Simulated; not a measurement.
# FeNaO2, HSE06: a self-consistent calculation at fixed positions

Program: an electronic-structure code (development build), plane waves with its own PAW datasets. The cell is a known structure type with other elements put in, at an estimated volume. It was generated, and needn't be a real material.

## Input

Lengths are in Å, energies in eV and positions fractional. Keys for the starting density, mixing and convergence are left out.

```yaml
crystal:
  lattice:
    - [1.503203, 2.603622, 0.0]
    - [-1.503203, 2.603622, 0.0]
    - [0.0, -1.735745, 5.475783]
  atoms:
    - { symbol: Fe, position: [0.5, 0.5, 0.5], spin: 4.0 }
    - { symbol: Na, position: [0.0, 0.0, 0.0], spin: 0.0 }
    - { symbol: O, position: [0.235, 0.235, 0.705], spin: 0.0 }
    - { symbol: O, position: [0.765, 0.765, 0.295], spin: 0.0 }
kpoints:
  mp_grid: { grid: [7, 7, 4], shift: [0, 0, 0] }
magnetization:
  spin_polarized: true
scf:
  occupations: { method: fermi_dirac }
hamiltonian:
  pseudopotentials: { kind: paw }
  xc: hse06
basis:
  ecutwfc: 420
```

## Result

- Free energy: -7101.9114 eV per cell, -1775.4779 eV per atom (its zero depends on the PAW datasets)
- Energy extrapolated to zero smearing: -7101.9114 eV per cell
- Valence electrons: 37
- k-points at the start of the run: 60
- Spin: collinear
- Total spin moment of the cell: about 5.0 μB

Electrons near each atom are the smooth valence density's integral over a sphere (radii in Å: Fe 1.40, Na 1.40, O 0.95). The spheres may overlap, only waves up to 11 Å⁻¹ are summed, and the values aren't ionic charges. The spin moments are the program's own, from other spheres that don't overlap.

| Atom | Electrons | Spin moment, μB |
|---|---|---|
| Fe 1 | 15.57 | 4.07 |
| Na 2 | 8.51 | 0.01 |
| O 3 | 5.74 | 0.33 |
| O 4 | 5.74 | 0.33 |

Long-wave Fourier components of the smooth valence density, as its integral over the cell times exp(-iG·r), in electrons:

| h k l | d, Å | Re | Im |
|---|---|---|---|
| 0 0 1 | 5.476 | -9.12 | 0.00 |
| 0 0 2 | 2.738 | 9.73 | 0.00 |
| 0 1 0 | 2.571 | -3.13 | 0.00 |
| 1 1 -1 | 2.571 | -3.13 | 0.00 |
| 1 0 0 | 2.571 | -3.13 | 0.00 |
| 0 1 -1 | 2.482 | 8.33 | 0.00 |
| 1 1 0 | 2.482 | 8.33 | 0.00 |
| 1 0 -1 | 2.482 | 8.33 | 0.00 |
| 0 1 1 | 2.199 | 21.2 | 0.00 |
| 1 0 1 | 2.199 | 21.2 | 0.00 |
| 1 1 -2 | 2.199 | 21.2 | 0.00 |
| 0 1 -2 | 2.041 | -0.27 | 0.00 |
| 1 0 -2 | 2.041 | -0.27 | 0.00 |
| 1 1 1 | 2.041 | -0.27 | 0.00 |

This state isn't known to be the ground state. A hybrid can settle in a wrong state on a partly filled d or f shell, so these values are doubtful.
